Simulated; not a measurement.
# Mn4Ge4Y4, a composed functional: a self-consistent calculation at fixed positions

Program: an electronic-structure code (development build), plane waves with its own PAW datasets. The cell is strained, with displaced atoms. It was generated, and needn't be a real material.

## Input

Lengths are in Å, energies in eV and positions fractional. Keys for the starting density, mixing and convergence are left out.

```yaml
crystal:
  lattice:
    - [7.211546, 0.000754, 0.002509]
    - [0.000439, 4.20815, -0.007419]
    - [0.002911, -0.014758, 8.407386]
  atoms:
    - { symbol: Mn, position: [0.147507, 0.258944, 0.052668] }
    - { symbol: Mn, position: [0.357831, 0.765925, 0.563924] }
    - { symbol: Mn, position: [0.655638, 0.260063, 0.45292] }
    - { symbol: Mn, position: [0.848303, 0.748154, 0.94931] }
    - { symbol: Ge, position: [0.270438, 0.246808, 0.371662] }
    - { symbol: Ge, position: [0.228299, 0.726662, 0.868131] }
    - { symbol: Ge, position: [0.766297, 0.259469, 0.130471] }
    - { symbol: Ge, position: [0.734216, 0.737606, 0.625307] }
    - { symbol: "Y", position: [0.021229, 0.248079, 0.685824] }
    - { symbol: "Y", position: [0.482803, 0.740106, 0.187642] }
    - { symbol: "Y", position: [0.529628, 0.244993, 0.819703] }
    - { symbol: "Y", position: [0.974441, 0.738308, 0.320885] }
kpoints:
  mp_grid: { grid: [3, 4, 2], shift: [0.5, 0.5, 0.0] }
magnetization:
  spin_polarized: false
scf:
  occupations: { method: fermi_dirac, width: 0.0745 }
  lower_state_search: "off"
hamiltonian:
  pseudopotentials: { kind: paw }
  xc: { exchange: { rpbe: 0.23, slater: 0.77 }, correlation: lda }
basis:
  ecutwfc: 420
```

## Result

- Free energy: -47544.8966 eV per cell, -3962.0747 eV per atom (its zero depends on the PAW datasets)
- Energy extrapolated to zero smearing: -47544.6730 eV per cell
- Valence electrons: 160
- k-points at the start of the run: 12
- Spin: not polarised

Electrons near each atom are the smooth valence density's integral over a sphere (radii in Å: Mn 1.40, Ge 1.40, Y 1.40). The spheres may overlap, only waves up to 11 Å⁻¹ are summed, and the values aren't ionic charges.

| Atom | Electrons |
|---|---|
| Mn 1 | 14.16 |
| Mn 2 | 14.18 |
| Mn 3 | 14.22 |
| Mn 4 | 14.19 |
| Ge 5 | 12.99 |
| Ge 6 | 13.03 |
| Ge 7 | 13.05 |
| Ge 8 | 13.08 |
| Y 9 | 8.86 |
| Y 10 | 8.84 |
| Y 11 | 8.86 |
| Y 12 | 8.86 |

Long-wave Fourier components of the smooth valence density, as the integral over the cell of the density times exp(-iG·r), in electrons:

| h k l | d, Å | Re | Im |
|---|---|---|---|
| 0 0 1 | 8.407 | -0.43 | 1.14 |
| 1 0 0 | 7.212 | 0.07 | 2.00 |
| 1 0 1 | 5.476 | 20.8 | -0.95 |
| 1 0 -1 | 5.472 | 19.1 | -0.42 |
| 0 1 0 | 4.208 | -4.08 | -0.20 |
| 0 0 2 | 4.204 | 16.9 | -1.42 |
| 0 1 -1 | 3.768 | 20.9 | -0.75 |
| 0 1 1 | 3.758 | -25.1 | 0.22 |
| 1 1 0 | 3.635 | -1.44 | -1.69 |
| 1 -1 0 | 3.634 | -0.96 | -0.80 |
| 1 0 2 | 3.633 | 17.1 | 3.65 |
| 1 0 -2 | 3.631 | -16.1 | 0.89 |
| 2 0 0 | 3.606 | -31.3 | -0.32 |
| 1 -1 1 | 3.340 | 3.09 | 1.07 |

This state isn't known to be the ground state. Spin polarisation was switched off, and a magnetic state may lie much lower.
